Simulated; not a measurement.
# SrPb3, PBE0: a self-consistent calculation at fixed positions

Program: an electronic-structure code (development build), plane waves with its own PAW datasets. The cell is a known structure type with other elements put in, then strained and with its atoms displaced. It was generated, and needn't be a real material.

## Input

Lengths are in Å, energies in eV and positions fractional. Keys for the starting density, mixing and convergence are left out.

```yaml
crystal:
  lattice:
    - [4.984559, -0.007818, -0.007533]
    - [-0.007818, 4.917995, -0.000727]
    - [-0.007533, -0.000727, 4.958725]
  atoms:
    - { symbol: Sr, position: [0.984686, 0.988051, 0.00141] }
    - { symbol: Pb, position: [0.005254, 0.50574, 0.474304] }
    - { symbol: Pb, position: [0.530175, 0.00895, 0.505572] }
    - { symbol: Pb, position: [0.504159, 0.5057, 0.982465] }
kpoints:
  mp_grid: { grid: [2, 2, 2], shift: [0, 0, 0] }
magnetization:
  spin_polarized: false
scf:
  occupations: { method: fermi_dirac, width: 0.0983 }
hamiltonian:
  pseudopotentials: { kind: paw }
  xc: pbe0
basis:
  ecutwfc: 420
```

## Result

The hybrid ran on the mesh above. Its free energy and density were then corrected to a 4×4×4 mesh, by adding the change that a PBE run showed between the two meshes.

- Free energy: -39268.7619 eV per cell, -9817.1905 eV per atom (its zero depends on the PAW datasets)
- Valence electrons: 52
- k-points at the start of the run: 8
- Spin: not polarised

Electrons near each atom are the smooth valence density's integral over a sphere (radii in Å: Sr 1.40, Pb 1.40). The spheres may overlap, only waves up to 11 Å⁻¹ are summed, and the values aren't ionic charges.

| Atom | Electrons |
|---|---|
| Sr 1 | 8.07 |
| Pb 2 | 11.99 |
| Pb 3 | 12.01 |
| Pb 4 | 12.03 |

Long-wave Fourier components of the smooth valence density, as its integral over the cell times exp(-iG·r), in electrons:

| h k l | d, Å | Re | Im |
|---|---|---|---|
| 1 0 0 | 4.984 | -3.58 | 2.67 |
| 0 0 1 | 4.959 | -3.59 | -0.22 |
| 0 1 0 | 4.918 | -3.77 | 0.70 |
| 1 0 -1 | 3.521 | -3.16 | 2.09 |
| 1 0 1 | 3.510 | -3.39 | -3.31 |
| 1 -1 0 | 3.506 | -3.20 | 1.33 |
| 1 1 0 | 3.495 | -3.09 | 3.09 |
| 0 1 -1 | 3.492 | -3.42 | 0.19 |
| 0 1 1 | 3.491 | -3.34 | 1.59 |
| 1 -1 -1 | 2.865 | 25.4 | -2.40 |
| 1 -1 1 | 2.860 | 25.3 | 0.88 |
| 1 1 -1 | 2.860 | 25.0 | -3.56 |
| 1 1 1 | 2.854 | 25.1 | -0.28 |
| 2 0 0 | 2.492 | 20.9 | -2.23 |

This state isn't known to be the ground state.
